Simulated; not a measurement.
# Te2LaRb, PBE: a self-consistent calculation at fixed positions

Program: an electronic-structure code (development build), plane waves with its own PAW datasets. The cell is a known structure type with other elements put in, then strained and with its atoms displaced. It was generated, and needn't be a real material.

## Input

Lengths are in Å, energies in eV and positions fractional. Keys for the starting density, mixing and convergence are left out.

```yaml
crystal:
  lattice:
    - [4.621956, 0.005479, -0.003517]
    - [-2.306234, 3.995138, 0.007112]
    - [-0.009436, -2.654223, 8.226717]
  atoms:
    - { symbol: Te, position: [0.289076, 0.49353, 0.701189] }
    - { symbol: Te, position: [0.744736, 0.575888, 0.298904] }
    - { symbol: La, position: [0.39174, 0.935926, 0.469054] }
    - { symbol: Rb, position: [0.035719, 0.00081, 0.001421] }
kpoints:
  mp_grid: { grid: [5, 5, 3], shift: [0.0, 0.0, 0.0] }
magnetization:
  spin_polarized: false
scf:
  occupations: { method: gaussian, width: 0.0417 }
  lower_state_search: "off"
hamiltonian:
  pseudopotentials: { kind: paw }
  xc: pbe
basis:
  ecutwfc: 420
```

## Result

- Free energy: -23482.2958 eV per cell, -5870.5740 eV per atom (its zero depends on the PAW datasets)
- Energy extrapolated to zero smearing: -23482.2958 eV per cell
- Valence electrons: 52
- k-points at the start of the run: 38
- Spin: not polarised

Electrons near each atom are the smooth valence density's integral over a sphere (radii in Å: Te 1.40, La 1.40, Rb 1.40). The spheres may overlap, only waves up to 11 Å⁻¹ are summed, and the values aren't ionic charges.

| Atom | Electrons |
|---|---|
| Te 1 | 14.22 |
| Te 2 | 14.37 |
| La 3 | 8.30 |
| Rb 4 | 7.47 |

Long-wave Fourier components of the smooth valence density, as its integral over the cell times exp(-iG·r), in electrons:

| h k l | d, Å | Re | Im |
|---|---|---|---|
| 0 0 1 | 8.230 | -10.3 | -1.79 |
| 0 0 2 | 4.115 | -8.13 | 2.22 |
| 1 0 0 | 3.954 | -2.29 | -4.58 |
| 1 -1 0 | 3.948 | 8.79 | -1.81 |
| 0 1 -1 | 3.945 | 0.93 | -1.46 |
| 1 0 -1 | 3.810 | -10.1 | 3.68 |
| 0 1 0 | 3.806 | -10.9 | 6.93 |
| 1 -1 1 | 3.800 | -12.2 | -1.20 |
| 1 0 1 | 3.360 | 28.0 | 0.35 |
| 1 -1 -1 | 3.359 | 25.1 | 1.19 |
| 0 1 -2 | 3.352 | 28.5 | -4.07 |
| 0 1 1 | 3.111 | 11.1 | -4.73 |
| 1 0 -2 | 3.111 | 13.4 | -3.60 |
| 1 -1 2 | 3.103 | 5.07 | -3.19 |

This state isn't known to be the ground state.
